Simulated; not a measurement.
# Cd4As6Al2, a composed functional: a self-consistent calculation at fixed positions

Program: an electronic-structure code (development build), plane waves with its own PAW datasets. The cell is a known structure type with other elements put in, then strained and with its atoms displaced. It was generated, and needn't be a real material.

## Input

Lengths are in Å, energies in eV and positions fractional. Keys for the starting density, mixing and convergence are left out.

```yaml
crystal:
  lattice:
    - [3.906818, 4.430982, -0.087669]
    - [3.881248, -4.408461, -0.09015]
    - [1.639052, 0.002188, -7.163098]
  atoms:
    - { symbol: Cd, position: [0.118189, 0.855859, 0.011764] }
    - { symbol: Cd, position: [0.869832, 0.190242, 0.479025] }
    - { symbol: Cd, position: [0.670578, 0.365387, 0.904251] }
    - { symbol: Cd, position: [0.355895, 0.604897, 0.393832] }
    - { symbol: As, position: [0.179603, 0.059032, 0.669324] }
    - { symbol: As, position: [0.035349, 0.163301, 0.182828] }
    - { symbol: As, position: [0.007552, 0.42016, 0.959095] }
    - { symbol: As, position: [0.428988, 0.046911, 0.448282] }
    - { symbol: As, position: [0.44689, 0.308153, 0.24685] }
    - { symbol: As, position: [0.331375, 0.42273, 0.752162] }
    - { symbol: Al, position: [0.630975, 0.858021, 0.97128] }
    - { symbol: Al, position: [0.882957, 0.586423, 0.46817] }
kpoints:
  mp_grid: { grid: [3, 3, 3], shift: [0.0, 0.5, 0.5] }
magnetization:
  spin_polarized: false
scf:
  occupations: { method: fermi_dirac }
  lower_state_search: "off"
hamiltonian:
  pseudopotentials: { kind: paw }
  xc:
    exchange: { pbe: { weight: 1.0, kappa: 0.583, mu: 0.1628 } }
    correlation: pbesol
basis:
  ecutwfc: 420
```

## Result

- Free energy: -62891.2167 eV per cell, -5240.9347 eV per atom (its zero depends on the PAW datasets)
- Energy extrapolated to zero smearing: -62891.1365 eV per cell
- Valence electrons: 176
- k-points at the start of the run: 14
- Spin: not polarised

Electrons near each atom are the smooth valence density's integral over a sphere (radii in Å: Cd 1.40, As 1.40, Al 1.40). The spheres may overlap, only waves up to 11 Å⁻¹ are summed, and the values aren't ionic charges.

| Atom | Electrons |
|---|---|
| Cd 1 | 18.95 |
| Cd 2 | 19.18 |
| Cd 3 | 19.30 |
| Cd 4 | 19.05 |
| As 5 | 14.66 |
| As 6 | 14.74 |
| As 7 | 15.11 |
| As 8 | 15.24 |
| As 9 | 15.00 |
| As 10 | 14.37 |
| Al 11 | 1.73 |
| Al 12 | 1.97 |

Long-wave Fourier components of the smooth valence density, as its integral over the cell times exp(-iG·r), in electrons:

| h k l | d, Å | Re | Im |
|---|---|---|---|
| 0 0 1 | 7.124 | 0.48 | -6.23 |
| 1 0 0 | 5.758 | 6.73 | -31.9 |
| 0 1 0 | 5.726 | -4.89 | -47.2 |
| 1 0 1 | 4.952 | 22.4 | 13.0 |
| 0 1 1 | 4.934 | -16.6 | -2.40 |
| 1 -1 0 | 4.420 | 2.05 | -4.70 |
| 1 0 -1 | 4.119 | 27.3 | 2.51 |
| 0 1 -1 | 4.105 | -17.9 | 13.2 |
| 1 1 0 | 3.776 | 40.7 | -9.26 |
| 1 -1 -1 | 3.757 | -13.9 | -31.3 |
| 1 -1 1 | 3.754 | 12.8 | -30.3 |
| 1 1 1 | 3.737 | 7.93 | -4.60 |
| 0 0 2 | 3.562 | 22.6 | 24.9 |
| 1 0 2 | 3.319 | 10.9 | -7.30 |

This state isn't known to be the ground state.
